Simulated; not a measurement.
# SrS, a composed functional: a self-consistent calculation at fixed positions

Program: an electronic-structure code (development build), plane waves with its own PAW datasets. The cell is a known structure type with other elements put in, at an estimated volume, with no exact symmetry. It was generated, and needn't be a real material.

## Input

Lengths are in Å, energies in eV and positions fractional. Keys for the starting density, mixing and convergence are left out.

```yaml
crystal:
  lattice:
    - [-0.05140251, 3.04306251, 3.11532153]
    - [3.08277747, 0.00222794, 3.06169108]
    - [3.08422968, 2.99088427, 0.00077674]
  atoms:
    - { symbol: Sr, position: [0.962176, 0.024972, 0.02379] }
    - { symbol: S, position: [0.48526, 0.50454, 0.523132] }
kpoints:
  mp_grid: { grid: [5, 5, 5], shift: [0.0, 0.0, 0.5] }
magnetization:
  spin_polarized: false
scf:
  occupations: { method: cold, width: 0.026 }
  lower_state_search: "off"
hamiltonian:
  pseudopotentials: { kind: paw }
  xc: { exchange: rpw86, correlation: lyp }
basis:
  ecutwfc: 420
```

## Result

- Free energy: -4503.1172 eV per cell, -2251.5586 eV per atom (its zero depends on the PAW datasets)
- Energy extrapolated to zero smearing: -4503.1172 eV per cell
- Valence electrons: 16
- k-points at the start of the run: 63
- Spin: not polarised

Electrons near each atom are the smooth valence density's integral over a sphere (radii in Å: Sr 1.40, S 1.32). The spheres may overlap, only waves up to 11 Å⁻¹ are summed, and the values aren't ionic charges.

| Atom | Electrons |
|---|---|
| Sr 1 | 8.01 |
| S 2 | 5.38 |

Long-wave Fourier components of the smooth valence density, as the integral over the cell of the density times exp(-iG·r), in electrons:

| h k l | d, Å | Re | Im |
|---|---|---|---|
| 1 0 0 | 3.606 | 1.86 | 0.99 |
| 1 1 1 | 3.527 | 2.00 | -0.09 |
| 0 0 1 | 3.524 | 1.98 | -0.31 |
| 0 1 0 | 3.523 | 1.93 | -0.76 |
| 0 1 1 | 3.109 | 7.50 | -1.96 |
| 1 1 0 | 3.087 | 7.67 | 0.57 |
| 1 0 1 | 3.015 | 7.41 | 0.26 |
| 1 0 -1 | 2.209 | 3.85 | 1.37 |
| 1 -1 0 | 2.182 | 3.73 | 1.22 |
| 2 1 1 | 2.176 | 3.89 | 0.48 |
| 1 2 1 | 2.172 | 3.85 | -0.75 |
| 1 1 2 | 2.147 | 3.70 | -0.83 |
| 0 1 -1 | 2.138 | 3.74 | 0.11 |
| 1 -1 -1 | 1.888 | 1.20 | 0.90 |

This state isn't known to be the ground state.
